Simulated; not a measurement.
# Ti2Ru4, a composed functional: a self-consistent calculation at fixed positions

Program: an electronic-structure code (development build), plane waves with its own PAW datasets. The cell is a known structure type with other elements put in, then strained and with its atoms displaced. It was generated, and needn't be a real material.

## Input

Lengths are in Å, energies in eV and positions fractional. Keys for the starting density, mixing and convergence are left out.

```yaml
crystal:
  lattice:
    - [0.066341, 3.45099, 3.553426]
    - [3.569176, 0.067575, 3.552192]
    - [3.578595, 3.459176, 0.058156]
  atoms:
    - { symbol: Ti, position: [0.013684, 0.025591, 0.952277] }
    - { symbol: Ti, position: [0.277911, 0.231745, 0.233621] }
    - { symbol: Ru, position: [0.657607, 0.597242, 0.630409] }
    - { symbol: Ru, position: [0.135292, 0.60224, 0.633395] }
    - { symbol: Ru, position: [0.621587, 0.635044, 0.100043] }
    - { symbol: Ru, position: [0.641919, 0.13019, 0.591952] }
kpoints:
  mp_grid: { grid: [5, 5, 5], shift: [0.0, 0.0, 0.0] }
magnetization:
  spin_polarized: false
scf:
  occupations: { method: gaussian, width: 0.0513 }
  lower_state_search: "off"
hamiltonian:
  pseudopotentials: { kind: paw }
  xc: { exchange: r2scan, correlation: pbe }
basis:
  ecutwfc: 500
```

## Result

- Free energy: -28568.9564 eV per cell, -4761.4927 eV per atom (its zero depends on the PAW datasets)
- Energy extrapolated to zero smearing: -28568.9510 eV per cell
- Valence electrons: 88
- k-points at the start of the run: 63
- Spin: not polarised

Electrons near each atom are the smooth valence density's integral over a sphere (radii in Å: Ti 1.40, Ru 1.40). The spheres may overlap, only waves up to 11 Å⁻¹ are summed, and the values aren't ionic charges.

| Atom | Electrons |
|---|---|
| Ti 1 | 10.96 |
| Ti 2 | 10.90 |
| Ru 3 | 15.79 |
| Ru 4 | 15.81 |
| Ru 5 | 15.80 |
| Ru 6 | 15.80 |

Long-wave Fourier components of the smooth valence density, as its integral over the cell times exp(-iG·r), in electrons:

| h k l | d, Å | Re | Im |
|---|---|---|---|
| 1 1 1 | 4.109 | -6.12 | -9.94 |
| 0 0 1 | 4.019 | -7.09 | 10.9 |
| 1 0 0 | 4.007 | -7.49 | 9.07 |
| 0 1 0 | 4.003 | -9.31 | 4.02 |
| 0 1 1 | 3.540 | -0.29 | -0.72 |
| 1 1 0 | 3.523 | -0.37 | -1.66 |
| 1 0 1 | 3.420 | -2.29 | 2.40 |
| 1 2 1 | 2.517 | 12.1 | 0.89 |
| 1 1 2 | 2.487 | 11.7 | 3.62 |
| 1 0 -1 | 2.478 | 11.0 | -6.60 |
| 2 1 1 | 2.475 | 12.2 | 2.21 |
| 0 1 -1 | 2.434 | 11.3 | 4.08 |
| 1 -1 0 | 2.434 | 11.2 | -1.31 |
| 1 2 2 | 2.153 | 17.3 | -11.1 |

This state isn't known to be the ground state.
